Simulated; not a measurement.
# Re2F6Rb2, r2SCAN: a self-consistent calculation at fixed positions

Program: an electronic-structure code (development build), plane waves with its own PAW datasets. The cell is a known structure type with other elements put in, at an estimated volume. It was generated, and needn't be a real material.

## Input

Lengths are in Å, energies in eV and positions fractional. Keys for the starting density, mixing and convergence are left out.

```yaml
crystal:
  lattice:
    - [-3.14778806, 3.14778806, 4.19373733]
    - [3.14778806, -3.14778806, 4.19373733]
    - [3.14778806, 3.14778806, -4.19373733]
  atoms:
    - { symbol: Re, position: [0.5, 0.0, 0.5] }
    - { symbol: Re, position: [0.0, 0.5, 0.5] }
    - { symbol: F, position: [0.75, 0.25, 0.5] }
    - { symbol: F, position: [0.25, 0.75, 0.5] }
    - { symbol: Rb, position: [0.25, 0.25, 0.0] }
    - { symbol: Rb, position: [0.75, 0.75, 0.0] }
    - { symbol: F, position: [0.73, 0.23, 0.96] }
    - { symbol: F, position: [0.23, 0.27, 0.5] }
    - { symbol: F, position: [0.27, 0.77, 0.04] }
    - { symbol: F, position: [0.77, 0.73, 0.5] }
kpoints:
  mp_grid: { grid: [4, 4, 4], shift: [0.5, 0.5, 0.5] }
magnetization:
  spin_polarized: false
scf:
  occupations: { method: cold, width: 0.0454 }
  lower_state_search: "off"
hamiltonian:
  pseudopotentials: { kind: paw }
  xc: r2scan
basis:
  ecutwfc: 500
```

## Result

- Free energy: -33173.1734 eV per cell, -3317.3173 eV per atom (its zero depends on the PAW datasets)
- Energy extrapolated to zero smearing: -33173.1719 eV per cell
- Valence electrons: 90
- k-points at the start of the run: 11
- Spin: not polarised

Electrons near each atom are the smooth valence density's integral over a sphere (radii in Å: Re 1.40, F 0.96, Rb 1.40). The spheres may overlap, only waves up to 11 Å⁻¹ are summed, and the values aren't ionic charges.

| Atom | Electrons |
|---|---|
| Re 1 | 13.56 |
| Re 2 | 13.56 |
| F 3 | 6.76 |
| F 4 | 6.76 |
| Rb 5 | 7.46 |
| Rb 6 | 7.46 |
| F 7 | 6.74 |
| F 8 | 6.74 |
| F 9 | 6.74 |
| F 10 | 6.74 |

Long-wave Fourier components of the smooth valence density, as its integral over the cell times exp(-iG·r), in electrons:

| h k l | d, Å | Re | Im |
|---|---|---|---|
| 0 0 1 | 4.452 | -23.1 | 0.00 |
| 1 -1 0 | 4.452 | -23.1 | 0.00 |
| 1 1 -1 | 4.194 | 22.5 | 0.00 |
| 1 -1 1 | 3.148 | 15.5 | 0.00 |
| 1 -1 -1 | 3.148 | 15.5 | 0.00 |
| 0 2 -1 | 3.053 | -14.6 | 0.00 |
| 1 1 0 | 3.053 | -14.6 | 0.00 |
| 1 1 -2 | 3.053 | -14.6 | 0.00 |
| 2 0 -1 | 3.053 | -14.6 | 0.00 |
| 0 1 1 | 2.669 | 5.08 | 0.00 |
| 0 1 -2 | 2.669 | -5.08 | 0.00 |
| 1 0 1 | 2.669 | -5.08 | 0.00 |
| 1 0 -2 | 2.669 | 5.08 | 0.00 |
| 1 -2 0 | 2.669 | -5.08 | 0.00 |

This state isn't known to be the ground state.
